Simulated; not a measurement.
# BrH3K2, a composed functional: a self-consistent calculation at fixed positions

Program: an electronic-structure code (development build), plane waves with its own PAW datasets. The cell is a known structure type with other elements put in, then strained and with its atoms displaced. It was generated, and needn't be a real material.

## Input

Lengths are in Å, energies in eV and positions fractional. Keys for the starting density, mixing and convergence are left out.

```yaml
crystal:
  lattice:
    - [2.286789, 4.085586, -0.053766]
    - [-2.153623, 4.008703, 0.012873]
    - [-0.113004, -0.040036, 7.784775]
  atoms:
    - { symbol: Br, position: [0.001147, 0.001838, 0.510128] }
    - { symbol: H, position: [0.327959, 0.325107, 0.14112] }
    - { symbol: H, position: [0.64515, 0.695767, 0.852503] }
    - { symbol: H, position: [0.003494, 0.987539, 0.000279] }
    - { symbol: K, position: [0.340162, 0.31685, 0.799454] }
    - { symbol: K, position: [0.671313, 0.663418, 0.201405] }
kpoints:
  mp_grid: { grid: [5, 5, 3], shift: [0.0, 0.0, 0.5] }
magnetization:
  spin_polarized: false
scf:
  occupations: { method: fermi_dirac }
  lower_state_search: "off"
hamiltonian:
  pseudopotentials: { kind: paw }
  xc: { exchange: { slater: 0.57, pbe: 0.43 }, correlation: pbe }
basis:
  ecutwfc: 420
```

## Result

- Free energy: -5759.4278 eV per cell, -959.9046 eV per atom (its zero depends on the PAW datasets)
- Energy extrapolated to zero smearing: -5759.3511 eV per cell
- Valence electrons: 28
- k-points at the start of the run: 38
- Spin: not polarised

Electrons near each atom are the smooth valence density's integral over a sphere (radii in Å: Br 1.40, H 0.66, K 1.40). The spheres may overlap, only waves up to 11 Å⁻¹ are summed, and the values aren't ionic charges.

| Atom | Electrons |
|---|---|
| Br 1 | 5.97 |
| H 2 | 0.49 |
| H 3 | 0.49 |
| H 4 | 0.44 |
| K 5 | 7.83 |
| K 6 | 7.82 |

Long-wave Fourier components of the smooth valence density, as its integral over the cell times exp(-iG·r), in electrons:

| h k l | d, Å | Re | Im |
|---|---|---|---|
| 0 0 1 | 7.782 | 0.72 | 0.41 |
| 1 1 0 | 4.045 | -2.41 | -0.22 |
| 1 0 0 | 3.947 | -2.11 | 0.08 |
| 0 0 2 | 3.891 | -5.39 | -0.51 |
| 0 1 0 | 3.837 | -1.40 | -0.29 |
| 1 1 -1 | 3.603 | 2.89 | 0.09 |
| 1 1 1 | 3.575 | -13.8 | 0.12 |
| 1 0 -1 | 3.564 | -13.8 | 0.17 |
| 1 0 1 | 3.477 | 3.17 | -0.22 |
| 0 1 1 | 3.470 | 3.60 | 0.87 |
| 0 1 -1 | 3.413 | -13.2 | -0.90 |
| 1 1 -2 | 2.818 | 10.9 | 0.59 |
| 1 0 -2 | 2.814 | 3.30 | 0.36 |
| 1 1 2 | 2.791 | 3.48 | -0.27 |

This state isn't known to be the ground state.
